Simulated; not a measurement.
# V2I2Br6, a composed functional: a self-consistent calculation at fixed positions

Program: an electronic-structure code (development build), plane waves with its own PAW datasets. The cell is a known structure type with other elements put in, then strained and with its atoms displaced. It was generated, and needn't be a real material.

## Input

Lengths are in Å, energies in eV and positions fractional. Keys for the starting density, mixing and convergence are left out.

```yaml
crystal:
  lattice:
    - [3.605153, 6.259593, -0.156662]
    - [-3.551202, 6.228445, -0.123725]
    - [-0.027498, -0.135151, 6.187539]
  atoms:
    - { symbol: V, position: [0.001841, 0.002664, 0.000554] }
    - { symbol: V, position: [0.985632, 0.004223, 0.493383] }
    - { symbol: I, position: [0.317197, 0.336068, 0.745627] }
    - { symbol: I, position: [0.652779, 0.660524, 0.267679] }
    - { symbol: Br, position: [0.153866, 0.144635, 0.26355] }
    - { symbol: Br, position: [0.850161, 0.332052, 0.759986] }
    - { symbol: Br, position: [0.66869, 0.162511, 0.257236] }
    - { symbol: Br, position: [0.865353, 0.838739, 0.775308] }
    - { symbol: Br, position: [0.175804, 0.676988, 0.265383] }
    - { symbol: Br, position: [0.307346, 0.853678, 0.72744] }
kpoints:
  mp_grid: { grid: [3, 3, 3], shift: [0.0, 0.0, 0.0] }
magnetization:
  spin_polarized: false
scf:
  occupations: { method: fermi_dirac }
  lower_state_search: "off"
hamiltonian:
  pseudopotentials: { kind: paw }
  xc: { exchange: r2scan, correlation: pbe }
basis:
  ecutwfc: 500
```

## Result

- Free energy: -37648.6997 eV per cell, -3764.8700 eV per atom (its zero depends on the PAW datasets)
- Energy extrapolated to zero smearing: -37648.5444 eV per cell
- Valence electrons: 102
- k-points at the start of the run: 14
- Spin: not polarised

Electrons near each atom are the smooth valence density's integral over a sphere (radii in Å: V 1.40, I 1.40, Br 1.40). The spheres may overlap, only waves up to 11 Å⁻¹ are summed, and the values aren't ionic charges.

| Atom | Electrons |
|---|---|
| V 1 | 12.15 |
| V 2 | 12.17 |
| I 3 | 15.02 |
| I 4 | 15.01 |
| Br 5 | 6.18 |
| Br 6 | 6.09 |
| Br 7 | 6.11 |
| Br 8 | 6.20 |
| Br 9 | 6.11 |
| Br 10 | 6.14 |

Long-wave Fourier components of the smooth valence density, as its integral over the cell times exp(-iG·r), in electrons:

| h k l | d, Å | Re | Im |
|---|---|---|---|
| 1 1 0 | 6.239 | 16.7 | -1.59 |
| 1 0 0 | 6.230 | 16.1 | -1.76 |
| 0 1 0 | 6.185 | 14.6 | -0.49 |
| 0 0 1 | 6.183 | -2.87 | -0.51 |
| 1 1 -1 | 4.492 | 16.0 | 4.44 |
| 1 0 -1 | 4.455 | -14.5 | -3.27 |
| 0 1 -1 | 4.404 | -14.7 | -0.33 |
| 0 1 1 | 4.342 | 16.0 | -1.43 |
| 1 0 1 | 4.325 | 17.5 | 3.27 |
| 1 1 1 | 4.298 | -15.5 | -2.50 |
| 2 1 0 | 3.609 | 34.2 | 3.97 |
| 1 2 0 | 3.583 | 34.4 | 3.12 |
| 1 -1 0 | 3.578 | 34.1 | 1.68 |
| 2 1 -1 | 3.177 | 0.14 | -1.52 |

This state isn't known to be the ground state.
